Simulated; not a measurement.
# SnNa3P, PBEsol: a self-consistent calculation at fixed positions

Program: an electronic-structure code (development build), plane waves with its own PAW datasets. The cell is a known structure type with other elements put in, at an estimated volume. It was generated, and needn't be a real material.

## Input

Lengths are in Å, energies in eV and positions fractional. Keys for the starting density, mixing and convergence are left out.

```yaml
crystal:
  lattice:
    - [4.573586, 0.0, 0.0]
    - [0.0, 4.573586, 0.0]
    - [0.0, 0.0, 4.573586]
  atoms:
    - { symbol: Sn, position: [0.0, 0.0, 0.0] }
    - { symbol: Na, position: [0.0, 0.5, 0.5] }
    - { symbol: Na, position: [0.5, 0.0, 0.5] }
    - { symbol: Na, position: [0.5, 0.5, 0.0] }
    - { symbol: P, position: [0.5, 0.5, 0.5] }
kpoints:
  mp_grid: { grid: [4, 4, 4], shift: [0.0, 0.0, 0.0] }
magnetization:
  spin_polarized: false
scf:
  occupations: { method: gaussian, width: 0.0165 }
  lower_state_search: "off"
hamiltonian:
  pseudopotentials: { kind: paw }
  xc: pbesol
basis:
  ecutwfc: 420
```

## Result

- Free energy: -11114.1122 eV per cell, -2222.8224 eV per atom (its zero depends on the PAW datasets)
- Energy extrapolated to zero smearing: -11114.1113 eV per cell
- Valence electrons: 46
- k-points at the start of the run: 10
- Spin: not polarised

Electrons near each atom are the smooth valence density's integral over a sphere (radii in Å: Sn 1.40, Na 1.40, P 1.39). The spheres may overlap, only waves up to 11 Å⁻¹ are summed, and the values aren't ionic charges.

| Atom | Electrons |
|---|---|
| Sn 1 | 12.12 |
| Na 2 | 8.83 |
| Na 3 | 8.83 |
| Na 4 | 8.83 |
| P 5 | 4.71 |

Long-wave Fourier components of the smooth valence density, as its integral over the cell times exp(-iG·r), in electrons:

| h k l | d, Å | Re | Im |
|---|---|---|---|
| 0 0 1 | 4.574 | -0.39 | 0.00 |
| 0 1 0 | 4.574 | -0.39 | 0.00 |
| 1 0 0 | 4.574 | -0.39 | 0.00 |
| 0 1 1 | 3.234 | 3.95 | 0.00 |
| 0 1 -1 | 3.234 | 3.95 | 0.00 |
| 1 0 1 | 3.234 | 3.95 | 0.00 |
| 1 0 -1 | 3.234 | 3.95 | 0.00 |
| 1 1 0 | 3.234 | 3.95 | 0.00 |
| 1 -1 0 | 3.234 | 3.95 | 0.00 |
| 1 1 1 | 2.641 | 24.7 | 0.00 |
| 1 1 -1 | 2.641 | 24.7 | 0.00 |
| 1 -1 1 | 2.641 | 24.7 | 0.00 |
| 1 -1 -1 | 2.641 | 24.7 | 0.00 |
| 0 0 2 | 2.287 | 24.3 | 0.00 |

This state isn't known to be the ground state.
